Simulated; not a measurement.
# Sr4Pd4Ni2, PBE: a self-consistent calculation at fixed positions

Program: an electronic-structure code (development build), plane waves with its own PAW datasets. The cell is a known structure type with other elements put in, then strained and with its atoms displaced. It was generated, and needn't be a real material.

## Input

Lengths are in Å, energies in eV and positions fractional. Keys for the starting density, mixing and convergence are left out.

```yaml
crystal:
  lattice:
    - [-5.060249, -0.006835, 2.969264]
    - [5.053367, -0.014901, 2.957405]
    - [-0.009476, 7.647701, 2.935314]
  atoms:
    - { symbol: Sr, position: [0.291676, 0.649202, 0.093236] }
    - { symbol: Sr, position: [0.763491, 0.419865, 0.902033] }
    - { symbol: Sr, position: [0.400609, 0.574084, 0.600001] }
    - { symbol: Sr, position: [0.16872, 0.994439, 0.407315] }
    - { symbol: Pd, position: [0.755725, 0.079094, 0.247253] }
    - { symbol: Pd, position: [0.306361, 0.00799, 0.748867] }
    - { symbol: Pd, position: [0.829155, 0.007963, 0.729473] }
    - { symbol: Pd, position: [0.76179, 0.579832, 0.253065] }
    - { symbol: Ni, position: [0.037528, 0.027735, 0.000381] }
    - { symbol: Ni, position: [0.750091, 0.256698, 0.513943] }
kpoints:
  mp_grid: { grid: [4, 4, 3], shift: [0.5, 0.5, 0.5] }
magnetization:
  spin_polarized: false
scf:
  occupations: { method: fermi_dirac }
  lower_state_search: "off"
hamiltonian:
  pseudopotentials: { kind: paw }
  xc: pbe
basis:
  ecutwfc: 420
```

## Result

- Free energy: -53751.5124 eV per cell, -5375.1512 eV per atom (its zero depends on the PAW datasets)
- Energy extrapolated to zero smearing: -53751.4102 eV per cell
- Valence electrons: 148
- k-points at the start of the run: 24
- Spin: not polarised

Electrons near each atom are the smooth valence density's integral over a sphere (radii in Å: Sr 1.40, Pd 1.40, Ni 1.38). The spheres may overlap, only waves up to 11 Å⁻¹ are summed, and the values aren't ionic charges.

| Atom | Electrons |
|---|---|
| Sr 1 | 8.09 |
| Sr 2 | 8.07 |
| Sr 3 | 8.09 |
| Sr 4 | 8.09 |
| Pd 5 | 17.32 |
| Pd 6 | 17.37 |
| Pd 7 | 17.34 |
| Pd 8 | 17.33 |
| Ni 9 | 17.51 |
| Ni 10 | 17.62 |

Long-wave Fourier components of the smooth valence density, as its integral over the cell times exp(-iG·r), in electrons:

| h k l | d, Å | Re | Im |
|---|---|---|---|
| 0 0 1 | 7.658 | -2.20 | 1.86 |
| 1 -1 0 | 5.057 | -0.30 | -3.11 |
| 1 0 0 | 4.863 | 15.8 | 31.7 |
| 0 1 0 | 4.856 | 36.0 | -14.6 |
| 1 0 1 | 4.847 | 36.6 | -16.6 |
| 0 1 1 | 4.835 | 12.0 | 33.5 |
| 1 -1 1 | 4.223 | 18.9 | -0.22 |
| 1 -1 -1 | 4.217 | 18.7 | -2.63 |
| 0 0 2 | 3.829 | -16.0 | -6.44 |
| 1 0 -1 | 3.625 | -5.01 | -9.84 |
| 0 1 -1 | 3.624 | 1.00 | -7.94 |
| 1 0 2 | 3.605 | 7.04 | -10.4 |
| 0 1 2 | 3.598 | -8.71 | -10.1 |
| 1 -1 2 | 3.055 | 16.9 | 1.09 |

This state isn't known to be the ground state.
